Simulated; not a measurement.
# Y2V2N8, r2SCAN: a self-consistent calculation at fixed positions

Program: an electronic-structure code (development build), plane waves with its own PAW datasets. The cell is a known structure type with other elements put in, at an estimated volume. It was generated, and needn't be a real material.

## Input

Lengths are in Å, energies in eV and positions fractional. Keys for the starting density, mixing and convergence are left out.

```yaml
crystal:
  lattice:
    - [-3.624383, 3.624383, 3.201369]
    - [3.624383, -3.624383, 3.201369]
    - [3.624383, 3.624383, -3.201369]
  atoms:
    - { symbol: "Y", position: [0.875, 0.125, 0.75] }
    - { symbol: "Y", position: [0.125, 0.875, 0.25] }
    - { symbol: V, position: [0.625, 0.375, 0.25], spin: 2.0 }
    - { symbol: V, position: [0.375, 0.625, 0.75], spin: 2.0 }
    - { symbol: "N", position: [0.6353, 0.2001, 0.4352] }
    - { symbol: "N", position: [0.2001, 0.2649, 0.5648] }
    - { symbol: "N", position: [0.2649, 0.2001, 0.0648] }
    - { symbol: "N", position: [0.2001, 0.6353, 0.9352] }
    - { symbol: "N", position: [0.3647, 0.7999, 0.5648] }
    - { symbol: "N", position: [0.7999, 0.3647, 0.0648] }
    - { symbol: "N", position: [0.7351, 0.7999, 0.9352] }
    - { symbol: "N", position: [0.7999, 0.7351, 0.4352] }
kpoints:
  mp_grid: { grid: [4, 4, 4], shift: [0.5, 0.5, 0.5] }
magnetization:
  spin_polarized: true
scf:
  occupations: { method: fermi_dirac, width: 0.0897 }
hamiltonian:
  pseudopotentials: { kind: paw }
  xc: r2scan
basis:
  ecutwfc: 500
```

## Result

- Free energy: -16631.6295 eV per cell, -1385.9691 eV per atom (its zero depends on the PAW datasets)
- Energy extrapolated to zero smearing: -16631.5885 eV per cell
- Valence electrons: 88
- k-points at the start of the run: 11
- Spin: collinear
- Total spin moment of the cell: about -8.0 μB

Electrons near each atom are the smooth valence density's integral over a sphere (radii in Å: Y 1.40, V 1.40, N 1.02). The spheres may overlap, only waves up to 11 Å⁻¹ are summed, and the values aren't ionic charges. The spin moments are the program's own, from other spheres that don't overlap.

| Atom | Electrons | Spin moment, μB |
|---|---|---|
| Y 1 | 9.01 | -0.02 |
| Y 2 | 9.01 | -0.02 |
| V 3 | 14.48 | 0.33 |
| V 4 | 14.48 | 0.33 |
| N 5 | 4.78 | -0.76 |
| N 6 | 4.78 | -0.76 |
| N 7 | 4.78 | -0.76 |
| N 8 | 4.78 | -0.76 |
| N 9 | 4.78 | -0.76 |
| N 10 | 4.78 | -0.76 |
| N 11 | 4.78 | -0.76 |
| N 12 | 4.78 | -0.76 |

Long-wave Fourier components of the smooth valence density, as its integral over the cell times exp(-iG·r), in electrons:

| h k l | d, Å | Re | Im |
|---|---|---|---|
| 0 1 0 | 4.799 | -5.08 | 0.00 |
| 0 1 -1 | 4.799 | 5.08 | 0.00 |
| 1 0 0 | 4.799 | -5.08 | 0.00 |
| 1 0 -1 | 4.799 | -5.08 | 0.00 |
| 1 -1 1 | 3.624 | -36.1 | 0.00 |
| 1 -1 -1 | 3.624 | 36.1 | 0.00 |
| 0 1 1 | 2.892 | -12.1 | 0.00 |
| 0 1 -2 | 2.892 | 12.1 | 0.00 |
| 1 0 1 | 2.892 | 12.1 | 0.00 |
| 1 0 -2 | 2.892 | 12.1 | 0.00 |
| 1 -2 0 | 2.892 | 12.1 | 0.00 |
| 1 -2 1 | 2.892 | 12.1 | 0.00 |
| 2 -1 0 | 2.892 | 12.1 | 0.00 |
| 2 -1 -1 | 2.892 | -12.1 | 0.00 |

This state isn't known to be the ground state.
